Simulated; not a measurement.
# Zn6P4, r2SCAN: a self-consistent calculation at fixed positions

Program: an electronic-structure code (development build), plane waves with its own PAW datasets. The cell matches entry 1010126 of the Crystallography Open Database, at 1.017 times its volume per atom.

## Input

Lengths are in Å, energies in eV and positions fractional. Keys for the starting density, mixing and convergence are left out.

```yaml
crystal:
  lattice:
    - [5.712074, 0.0, 0.0]
    - [0.0, 5.712074, 0.0]
    - [0.0, 0.0, 5.712074]
  atoms:
    - { symbol: Zn, position: [0.0, 0.5, 0.5] }
    - { symbol: Zn, position: [0.0, 0.5, 0.0] }
    - { symbol: Zn, position: [0.5, 0.0, 0.5] }
    - { symbol: Zn, position: [0.0, 0.0, 0.5] }
    - { symbol: Zn, position: [0.5, 0.0, 0.0] }
    - { symbol: Zn, position: [0.5, 0.5, 0.0] }
    - { symbol: P, position: [0.25, 0.25, 0.25] }
    - { symbol: P, position: [0.25, 0.75, 0.75] }
    - { symbol: P, position: [0.75, 0.75, 0.25] }
    - { symbol: P, position: [0.75, 0.25, 0.75] }
kpoints:
  mp_grid: { grid: [3, 3, 3], shift: [0.5, 0.5, 0.5] }
magnetization:
  spin_polarized: false
scf:
  occupations: { method: fermi_dirac }
  lower_state_search: "off"
hamiltonian:
  pseudopotentials: { kind: paw }
  xc: r2scan
basis:
  ecutwfc: 500
```

## Result

- Free energy: -22991.3423 eV per cell, -2299.1342 eV per atom (its zero depends on the PAW datasets)
- Energy extrapolated to zero smearing: -22991.3226 eV per cell
- Valence electrons: 92
- k-points at the start of the run: 4
- Spin: not polarised

Electrons near each atom are the smooth valence density's integral over a sphere (radii in Å: Zn 1.40, P 1.39). The spheres may overlap, only waves up to 11 Å⁻¹ are summed, and the values aren't ionic charges.

| Atom | Electrons |
|---|---|
| Zn 1 | 11.29 |
| Zn 2 | 11.29 |
| Zn 3 | 11.29 |
| Zn 4 | 11.29 |
| Zn 5 | 11.29 |
| Zn 6 | 11.29 |
| P 7 | 4.61 |
| P 8 | 4.61 |
| P 9 | 4.61 |
| P 10 | 4.61 |

Long-wave Fourier components of the smooth valence density, as its integral over the cell times exp(-iG·r), in electrons:

| h k l | d, Å | Re | Im |
|---|---|---|---|
| 0 1 1 | 4.039 | -19.0 | 0.00 |
| 0 1 -1 | 4.039 | -19.0 | 0.00 |
| 1 0 1 | 4.039 | -19.0 | 0.00 |
| 1 0 -1 | 4.039 | -19.0 | 0.00 |
| 1 1 0 | 4.039 | -19.0 | 0.00 |
| 1 -1 0 | 4.039 | -19.0 | 0.00 |
| 1 1 1 | 3.298 | 0.00 | 8.76 |
| 1 1 -1 | 3.298 | 0.00 | -8.76 |
| 1 -1 1 | 3.298 | 0.00 | -8.76 |
| 1 -1 -1 | 3.298 | 0.00 | 8.76 |
| 0 0 2 | 2.856 | 42.8 | 0.00 |
| 0 2 0 | 2.856 | 42.8 | 0.00 |
| 2 0 0 | 2.856 | 42.8 | 0.00 |
| 1 1 2 | 2.332 | -14.4 | 0.00 |

This state isn't known to be the ground state.
